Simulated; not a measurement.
# O8TaCs3, a composed functional: a self-consistent calculation at fixed positions

Program: an electronic-structure code (development build), plane waves with its own PAW datasets. The cell is a slab in vacuum. It was generated, and needn't be a real material.

## Input

Lengths are in Å, energies in eV and positions fractional. Keys for the starting density, mixing and convergence are left out.

```yaml
crystal:
  lattice:
    - [6.549224, 0.0, 0.0]
    - [-1.370108, -6.382307, 0.0]
    - [0.0, 0.0, 20.69118026]
  atoms:
    - { symbol: O, position: [0.133741, 0.130251, 0.47605125] }
    - { symbol: O, position: [0.860899, 0.599496, 0.41080305] }
    - { symbol: O, position: [0.608057, 0.642183, 0.58919695] }
    - { symbol: O, position: [0.592307, 0.85748, 0.41381217] }
    - { symbol: Ta, position: [0.929588, 0.933902, 0.41338933] }
    - { symbol: Cs, position: [0.445453, 0.440919, 0.41532679] }
    - { symbol: O, position: [0.968378, 0.998057, 0.52123943] }
    - { symbol: O, position: [0.076673, 0.667759, 0.41239151] }
    - { symbol: O, position: [0.475314, 0.489602, 0.55318377] }
    - { symbol: O, position: [0.653924, 0.07894, 0.41175463] }
    - { symbol: Cs, position: [0.919179, 0.436403, 0.53327291] }
    - { symbol: Cs, position: [0.405773, 0.930362, 0.53022949] }
kpoints:
  mp_grid: { grid: [3, 3, 1], shift: [0.5, 0.0, 0.0] }
magnetization:
  spin_polarized: false
scf:
  occupations: { method: fermi_dirac }
  lower_state_search: "off"
hamiltonian:
  pseudopotentials: { kind: paw }
  xc:
    exchange: { pbe: { weight: 1.0, kappa: 1.195, mu: 0.2798 } }
    correlation: { pbe: { weight: 1.0, beta: 0.0451 } }
efield:
  axis: 3
  dipole_correction: true
  amplitude: 0.036
basis:
  ecutwfc: 420
```

## Result

- Free energy: -31878.5944 eV per cell, -2656.5495 eV per atom (its zero depends on the PAW datasets)
- Energy extrapolated to zero smearing: -31878.4242 eV per cell
- Valence electrons: 88
- k-points at the start of the run: 5
- Spin: not polarised

Electrons near each atom are the smooth valence density's integral over a sphere (radii in Å: O 0.95, Ta 1.40, Cs 1.40). The spheres may overlap, only waves up to 11 Å⁻¹ are summed, and the values aren't ionic charges.

| Atom | Electrons |
|---|---|
| O 1 | 5.64 |
| O 2 | 5.79 |
| O 3 | 5.63 |
| O 4 | 5.74 |
| Ta 5 | 11.04 |
| Cs 6 | 6.74 |
| O 7 | 5.52 |
| O 8 | 5.76 |
| O 9 | 5.66 |
| O 10 | 5.71 |
| Cs 11 | 6.74 |
| Cs 12 | 6.76 |

Long-wave Fourier components of the smooth valence density, as its integral over the cell times exp(-iG·r), in electrons:

| h k l | d, Å | Re | Im |
|---|---|---|---|
| 0 0 1 | 20.691 | -78.4 | -15.0 |
| 0 0 2 | 10.346 | 53.4 | 23.6 |
| 0 0 3 | 6.897 | -21.8 | -22.5 |
| 1 0 0 | 6.403 | 3.39 | 10.9 |
| 0 1 0 | 6.382 | 4.67 | 12.0 |
| 1 0 1 | 6.117 | 0.13 | -14.6 |
| 1 0 -1 | 6.117 | -7.38 | -2.57 |
| 0 1 1 | 6.099 | -1.58 | -15.7 |
| 0 1 -1 | 6.099 | -7.99 | -3.52 |
| 1 0 2 | 5.445 | -1.86 | 12.8 |
| 1 0 -2 | 5.445 | 10.4 | -7.61 |
| 0 1 2 | 5.432 | -0.17 | 13.6 |
| 0 1 -2 | 5.432 | 10.4 | -7.16 |
| 0 0 4 | 5.173 | -6.23 | 12.7 |

This state isn't known to be the ground state.
